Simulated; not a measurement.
# BiCdCs2Cl6, PBE: a self-consistent calculation at fixed positions

Program: an electronic-structure code (development build), plane waves with its own PAW datasets. The cell is a known structure type with other elements put in, then strained and with its atoms displaced. It was generated, and needn't be a real material.

## Input

Lengths are in Å, energies in eV and positions fractional. Keys for the starting density, mixing and convergence are left out.

```yaml
crystal:
  lattice:
    - [-0.028859, 5.33685, 5.372222]
    - [5.381273, -0.068395, 5.411757]
    - [5.357845, 5.352957, -0.044966]
  atoms:
    - { symbol: Bi, position: [0.022145, 0.015343, 0.988168] }
    - { symbol: Cd, position: [0.497702, 0.517064, 0.491717] }
    - { symbol: Cs, position: [0.742084, 0.75142, 0.752026] }
    - { symbol: Cs, position: [0.25935, 0.217209, 0.254608] }
    - { symbol: Cl, position: [0.78401, 0.733334, 0.242056] }
    - { symbol: Cl, position: [0.249683, 0.234056, 0.732089] }
    - { symbol: Cl, position: [0.248702, 0.740947, 0.767991] }
    - { symbol: Cl, position: [0.743183, 0.231258, 0.241401] }
    - { symbol: Cl, position: [0.744615, 0.262592, 0.75494] }
    - { symbol: Cl, position: [0.245407, 0.761943, 0.257058] }
kpoints:
  mp_grid: { grid: [3, 3, 3], shift: [0.0, 0.0, 0.0] }
magnetization:
  spin_polarized: false
scf:
  occupations: { method: fermi_dirac }
  lower_state_search: "off"
hamiltonian:
  pseudopotentials: { kind: paw }
  xc: pbe
basis:
  ecutwfc: 420
```

## Result

- Free energy: -38482.4767 eV per cell, -3848.2477 eV per atom (its zero depends on the PAW datasets)
- Energy extrapolated to zero smearing: -38482.4439 eV per cell
- Valence electrons: 95
- k-points at the start of the run: 14
- Spin: not polarised

Electrons near each atom are the smooth valence density's integral over a sphere (radii in Å: Bi 1.40, Cd 1.40, Cs 1.40, Cl 1.28). The spheres may overlap, only waves up to 11 Å⁻¹ are summed, and the values aren't ionic charges.

| Atom | Electrons |
|---|---|
| Bi 1 | 12.77 |
| Cd 2 | 18.61 |
| Cs 3 | 6.67 |
| Cs 4 | 6.68 |
| Cl 5 | 6.21 |
| Cl 6 | 6.28 |
| Cl 7 | 6.23 |
| Cl 8 | 6.24 |
| Cl 9 | 6.20 |
| Cl 10 | 6.24 |

Long-wave Fourier components of the smooth valence density, as its integral over the cell times exp(-iG·r), in electrons:

| h k l | d, Å | Re | Im |
|---|---|---|---|
| 0 1 0 | 6.277 | -3.70 | 0.95 |
| 0 0 1 | 6.241 | -5.05 | -0.10 |
| 1 0 0 | 6.216 | -5.26 | -2.01 |
| 1 1 1 | 6.172 | -3.09 | -0.90 |
| 1 1 0 | 5.414 | 28.0 | -4.67 |
| 0 1 1 | 5.384 | 28.2 | -2.02 |
| 1 0 1 | 5.378 | 28.1 | 0.43 |
| 0 1 -1 | 3.846 | 24.1 | -1.78 |
| 1 -1 0 | 3.824 | 24.0 | -1.80 |
| 1 0 -1 | 3.820 | 24.5 | -0.62 |
| 1 2 1 | 3.815 | 24.2 | -7.91 |
| 1 1 2 | 3.787 | 24.4 | 1.88 |
| 2 1 1 | 3.786 | 24.0 | -0.90 |
| 1 2 0 | 3.277 | -7.16 | -0.17 |

This state isn't known to be the ground state.
